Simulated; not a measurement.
# Ir3S2, LDA: a self-consistent calculation at fixed positions

Program: an electronic-structure code (development build), plane waves with its own PAW datasets. The cell is a known structure type with other elements put in, at an estimated volume. It was generated, and needn't be a real material.

## Input

Lengths are in Å, energies in eV and positions fractional. Keys for the starting density, mixing and convergence are left out.

```yaml
crystal:
  lattice:
    - [4.26594209, 0.0, 0.0]
    - [0.03908418, 4.26576506, 0.0]
    - [0.03908418, 0.03872912, 4.26558703]
  atoms:
    - { symbol: Ir, position: [0.5, 0.247, 0.753], spin: 1, spin_axis: [1.0, 0.0, 0.0] }
    - { symbol: Ir, position: [0.753, 0.5, 0.247], spin: 1, spin_axis: [-0.5, 0.86602, 0.0] }
    - { symbol: Ir, position: [0.247, 0.753, 0.5], spin: 1, spin_axis: [-0.49999, -0.86603, 0.0] }
    - { symbol: S, position: [0.255, 0.255, 0.255] }
    - { symbol: S, position: [0.745, 0.745, 0.745] }
kpoints:
  mp_grid: { grid: [4, 4, 4], shift: [0.5, 0.5, 0.5] }
magnetization:
  noncollinear: true
  spin_orbit: false
scf:
  occupations: { method: cold, width: 0.0112 }
hamiltonian:
  pseudopotentials: { kind: paw }
  xc: lda
basis:
  ecutwfc: 420
```

## Result

- Free energy: -36728.2423 eV per cell, -7345.6485 eV per atom (its zero depends on the PAW datasets)
- Energy extrapolated to zero smearing: -36728.2424 eV per cell
- Valence electrons: 63
- k-points at the start of the run: 32
- Spin: spinor wavefunctions, with every site's spin moment under 0.01 μB

Electrons near each atom are the smooth valence density's integral over a sphere (radii in Å: Ir 1.40, S 1.32). The spheres may overlap, only waves up to 11 Å⁻¹ are summed, and the values aren't ionic charges.

| Atom | Electrons |
|---|---|
| Ir 1 | 16.40 |
| Ir 2 | 16.40 |
| Ir 3 | 16.40 |
| S 4 | 5.91 |
| S 5 | 5.91 |

Long-wave Fourier components of the smooth valence density, as its integral over the cell times exp(-iG·r), in electrons:

| h k l | d, Å | Re | Im |
|---|---|---|---|
| 0 1 0 | 4.266 | -12.5 | 0.00 |
| 1 0 0 | 4.266 | -12.5 | 0.00 |
| 0 0 1 | 4.266 | -12.5 | 0.00 |
| 0 1 1 | 3.030 | 4.62 | 0.00 |
| 1 1 0 | 3.030 | 4.62 | 0.00 |
| 1 0 1 | 3.030 | 4.62 | 0.00 |
| 1 -1 0 | 3.003 | -5.32 | -20.2 |
| 0 1 -1 | 3.003 | -5.32 | -20.2 |
| 1 0 -1 | 3.003 | -5.32 | 20.2 |
| 1 1 1 | 2.485 | -23.7 | 0.00 |
| 1 -1 -1 | 2.455 | 7.73 | 0.00 |
| 1 -1 1 | 2.455 | 7.73 | 0.00 |
| 1 1 -1 | 2.455 | 7.73 | 0.00 |
| 0 2 0 | 2.133 | -8.59 | 0.00 |

This state isn't known to be the ground state.
